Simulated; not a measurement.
# S4Cu4, PBEsol: a self-consistent calculation at fixed positions

Program: an electronic-structure code (development build), plane waves with its own PAW datasets. The cell is a known structure type with other elements put in, at an estimated volume. It was generated, and needn't be a real material.

## Input

Lengths are in Å, energies in eV and positions fractional. Keys for the starting density, mixing and convergence are left out.

```yaml
crystal:
  lattice:
    - [3.40942, 5.905288, 0.0]
    - [-1.70471, 2.952644, 0.0]
    - [0.0, 0.0, 5.717336]
  atoms:
    - { symbol: S, position: [0.0, 0.0, 0.0] }
    - { symbol: S, position: [0.5, 0.0, 0.0] }
    - { symbol: S, position: [0.0, 0.0, 0.5] }
    - { symbol: S, position: [0.5, 0.0, 0.5] }
    - { symbol: Cu, position: [0.16665, 0.3334, 0.25], spin: 1, spin_axis: [-0.87742, -0.11668, -0.46532] }
    - { symbol: Cu, position: [0.66665, 0.3334, 0.25], spin: 1, spin_axis: [0.19251, 0.66049, -0.72574] }
    - { symbol: Cu, position: [0.3333, 0.6667, 0.75], spin: 1, spin_axis: [-0.44252, -0.63877, 0.6294] }
    - { symbol: Cu, position: [0.8333, 0.6667, 0.75], spin: 1, spin_axis: [0.42093, -0.87104, 0.2532] }
kpoints:
  mp_grid: { grid: [3, 6, 3], shift: [0.0, 0.0, 0.0] }
magnetization:
  noncollinear: true
  spin_orbit: false
scf:
  occupations: { method: fermi_dirac }
hamiltonian:
  pseudopotentials: { kind: paw }
  xc: pbesol
basis:
  ecutwfc: 420
```

## Result

- Free energy: -29894.2881 eV per cell, -3736.7860 eV per atom (its zero depends on the PAW datasets)
- Energy extrapolated to zero smearing: -29894.1694 eV per cell
- Valence electrons: 100
- k-points at the start of the run: 36
- Spin: spinor wavefunctions, with every site's spin moment under 0.01 μB

Electrons near each atom are the smooth valence density's integral over a sphere (radii in Å: S 1.32, Cu 1.40). The spheres may overlap, only waves up to 11 Å⁻¹ are summed, and the values aren't ionic charges.

| Atom | Electrons |
|---|---|
| S 1 | 5.42 |
| S 2 | 5.42 |
| S 3 | 5.42 |
| S 4 | 5.42 |
| Cu 5 | 18.65 |
| Cu 6 | 18.65 |
| Cu 7 | 18.65 |
| Cu 8 | 18.65 |

Long-wave Fourier components of the smooth valence density, as its integral over the cell times exp(-iG·r), in electrons:

| h k l | d, Å | Re | Im |
|---|---|---|---|
| 0 1 0 | 2.953 | -18.9 | 0.01 |
| 2 0 0 | 2.953 | -18.9 | -0.01 |
| 2 1 0 | 2.953 | -18.8 | 0.00 |
| 0 0 2 | 2.859 | -47.2 | 0.00 |
| 0 1 1 | 2.623 | -47.1 | 0.01 |
| 0 1 -1 | 2.623 | 47.1 | -0.01 |
| 2 0 1 | 2.623 | -47.1 | -0.01 |
| 2 0 -1 | 2.623 | 47.1 | 0.01 |
| 2 1 1 | 2.623 | 47.1 | 0.00 |
| 2 1 -1 | 2.623 | -47.1 | 0.00 |
| 0 1 2 | 2.054 | 26.8 | -0.01 |
| 0 1 -2 | 2.054 | 26.8 | -0.01 |
| 2 0 2 | 2.054 | 26.8 | 0.01 |
| 2 0 -2 | 2.054 | 26.8 | 0.01 |

This state isn't known to be the ground state.
